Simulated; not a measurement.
# Ba2YCu3F7C, r2SCAN +U: a self-consistent calculation at fixed positions

Program: an electronic-structure code (development build), plane waves with its own PAW datasets. The cell is a crystal's, with a point defect. It was generated, and needn't be a real material.

## Input

Lengths are in Å, energies in eV and positions fractional. Keys for the starting density, mixing and convergence are left out.

```yaml
crystal:
  lattice:
    - [3.916522, -0.027274, 0.021495]
    - [-0.027763, 3.925937, 0.038534]
    - [0.065573, 0.115484, 11.600511]
  atoms:
    - { symbol: Ba, position: [0.46564, 0.510096, 0.186907] }
    - { symbol: Ba, position: [0.50537, 0.436837, 0.835693] }
    - { symbol: "Y", position: [0.413299, 0.516649, 0.515517] }
    - { symbol: Cu, position: [0.006883, 0.989537, 0.995822] }
    - { symbol: Cu, position: [0.025536, 0.049353, 0.342527] }
    - { symbol: Cu, position: [0.956891, 0.953472, 0.638714] }
    - { symbol: F, position: [0.950836, 0.046442, 0.151572] }
    - { symbol: F, position: [0.017597, 0.011086, 0.833648] }
    - { symbol: F, position: [0.491366, 0.944063, 0.382177] }
    - { symbol: F, position: [0.487487, 0.041144, 0.60844] }
    - { symbol: F, position: [0.958461, 0.513553, 0.394318] }
    - { symbol: F, position: [0.935659, 0.501925, 0.638375] }
    - { symbol: F, position: [0.968526, 0.460433, 0.015392] }
    - { symbol: C, position: [0.517008, 0.974451, 0.95962] }
kpoints:
  mp_grid: { grid: [5, 5, 2], shift: [0.0, 0.0, 0.5] }
magnetization:
  spin_polarized: false
scf:
  occupations: { method: fermi_dirac }
  lower_state_search: "off"
hamiltonian:
  pseudopotentials: { kind: paw }
  xc: r2scan
  hubbard:
    projectors: all-electron-ortho-atomic
    sites: [{ species: Cu, l: d, u_eff: 2.26 }]
basis:
  ecutwfc: 500
```

## Result

- Free energy: -41603.9906 eV per cell, -2971.7136 eV per atom (its zero depends on the PAW datasets)
- Energy extrapolated to zero smearing: -41603.9045 eV per cell
- Valence electrons: 141
- k-points at the start of the run: 25
- Spin: not polarised

Electrons near each atom are the smooth valence density's integral over a sphere (radii in Å: Ba 1.40, Y 1.40, Cu 1.40, F 0.96, C 1.06). The spheres may overlap, only waves up to 11 Å⁻¹ are summed, and the values aren't ionic charges.

| Atom | Electrons |
|---|---|
| Ba 1 | 7.38 |
| Ba 2 | 7.62 |
| Y 3 | 8.95 |
| Cu 4 | 19.85 |
| Cu 5 | 18.88 |
| Cu 6 | 19.31 |
| F 7 | 6.79 |
| F 8 | 6.79 |
| F 9 | 6.79 |
| F 10 | 6.83 |
| F 11 | 6.79 |
| F 12 | 6.84 |
| F 13 | 6.80 |
| C 14 | 3.72 |

Eigenvalues of the Hubbard occupation matrices (for one spin):

- Cu 4 3d: 0.81 0.98 0.98 0.98 0.99
- Cu 5 3d: 0.98 0.99 0.99 0.99 0.99
- Cu 6 3d: 0.96 0.98 0.99 0.99 1.00

Long-wave Fourier components of the smooth valence density, as its integral over the cell times exp(-iG·r), in electrons:

| h k l | d, Å | Re | Im |
|---|---|---|---|
| 0 0 1 | 11.598 | -7.68 | 1.04 |
| 0 0 2 | 5.799 | 14.3 | -0.56 |
| 0 1 0 | 3.925 | 39.0 | -2.20 |
| 1 0 0 | 3.916 | 45.6 | 2.43 |
| 0 0 3 | 3.866 | 39.6 | 7.31 |
| 0 1 1 | 3.741 | -1.35 | -3.63 |
| 1 0 1 | 3.723 | 3.69 | -0.27 |
| 1 0 -1 | 3.698 | 13.3 | 2.43 |
| 0 1 -1 | 3.696 | 7.59 | -3.84 |
| 0 1 2 | 3.281 | 3.96 | 5.61 |
| 1 0 2 | 3.263 | 11.7 | -4.10 |
| 1 0 -2 | 3.228 | -4.03 | 0.43 |
| 0 1 -2 | 3.221 | -5.41 | 0.38 |
| 0 0 4 | 2.900 | -26.8 | -4.12 |

This state isn't known to be the ground state.
